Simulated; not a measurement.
# Ga8Zn2, PBE: a self-consistent calculation at fixed positions

Program: an electronic-structure code (development build), plane waves with its own PAW datasets. The cell is disordered. It was generated, and needn't be a real material.

## Input

Lengths are in Å, energies in eV and positions fractional. Keys for the starting density, mixing and convergence are left out.

```yaml
crystal:
  lattice:
    - [5.388037, -1.152054, 1.023868]
    - [0.794887, 6.176945, -1.255166]
    - [-0.333047, -1.024833, 5.666499]
  atoms:
    - { symbol: Ga, position: [0.291088, 0.845485, 0.590823] }
    - { symbol: Ga, position: [0.698291, 0.527315, 0.185497] }
    - { symbol: Ga, position: [0.556949, 0.096507, 0.351601] }
    - { symbol: Ga, position: [0.253251, 0.403823, 0.396441] }
    - { symbol: Ga, position: [0.841372, 0.620642, 0.635538] }
    - { symbol: Ga, position: [0.077406, 0.18532, 0.969364] }
    - { symbol: Zn, position: [0.419018, 0.463487, 0.827335] }
    - { symbol: Zn, position: [0.079734, 0.769437, 0.039499] }
    - { symbol: Ga, position: [0.617576, 0.093295, 0.881934] }
    - { symbol: Ga, position: [0.971685, 0.075954, 0.502426] }
kpoints:
  mp_grid: { grid: [3, 3, 4], shift: [0.5, 0.5, 0.5] }
magnetization:
  spin_polarized: false
scf:
  occupations: { method: fermi_dirac }
  lower_state_search: "off"
hamiltonian:
  pseudopotentials: { kind: paw }
  xc: pbe
basis:
  ecutwfc: 420
```

## Result

- Free energy: -36901.0104 eV per cell, -3690.1010 eV per atom (its zero depends on the PAW datasets)
- Energy extrapolated to zero smearing: -36900.9383 eV per cell
- Valence electrons: 128
- k-points at the start of the run: 18
- Spin: not polarised

Electrons near each atom are the smooth valence density's integral over a sphere (radii in Å: Ga 1.40, Zn 1.40). The spheres may overlap, only waves up to 11 Å⁻¹ are summed, and the values aren't ionic charges.

| Atom | Electrons |
|---|---|
| Ga 1 | 12.05 |
| Ga 2 | 11.91 |
| Ga 3 | 11.90 |
| Ga 4 | 12.09 |
| Ga 5 | 11.87 |
| Ga 6 | 12.01 |
| Zn 7 | 11.18 |
| Zn 8 | 11.14 |
| Ga 9 | 12.01 |
| Ga 10 | 12.03 |

Long-wave Fourier components of the smooth valence density, as its integral over the cell times exp(-iG·r), in electrons:

| h k l | d, Å | Re | Im |
|---|---|---|---|
| 0 1 0 | 5.881 | 2.06 | -7.82 |
| 1 0 0 | 5.521 | 1.64 | -3.95 |
| 0 0 1 | 5.306 | -5.06 | 4.97 |
| 0 1 -1 | 4.927 | 2.44 | -7.44 |
| 1 -1 0 | 4.153 | 4.88 | -8.91 |
| 1 0 1 | 4.095 | 4.33 | 5.58 |
| 1 -1 1 | 4.030 | 0.35 | -5.54 |
| 1 1 0 | 3.909 | 5.90 | 7.51 |
| 1 0 -1 | 3.603 | -3.01 | 3.44 |
| 1 1 -1 | 3.401 | 5.23 | -2.70 |
| 0 1 1 | 3.377 | -10.2 | -0.17 |
| 0 2 -1 | 3.091 | -14.0 | -1.78 |
| 1 1 1 | 2.942 | 5.19 | 7.98 |
| 0 2 0 | 2.941 | 13.9 | -20.0 |

This state isn't known to be the ground state.
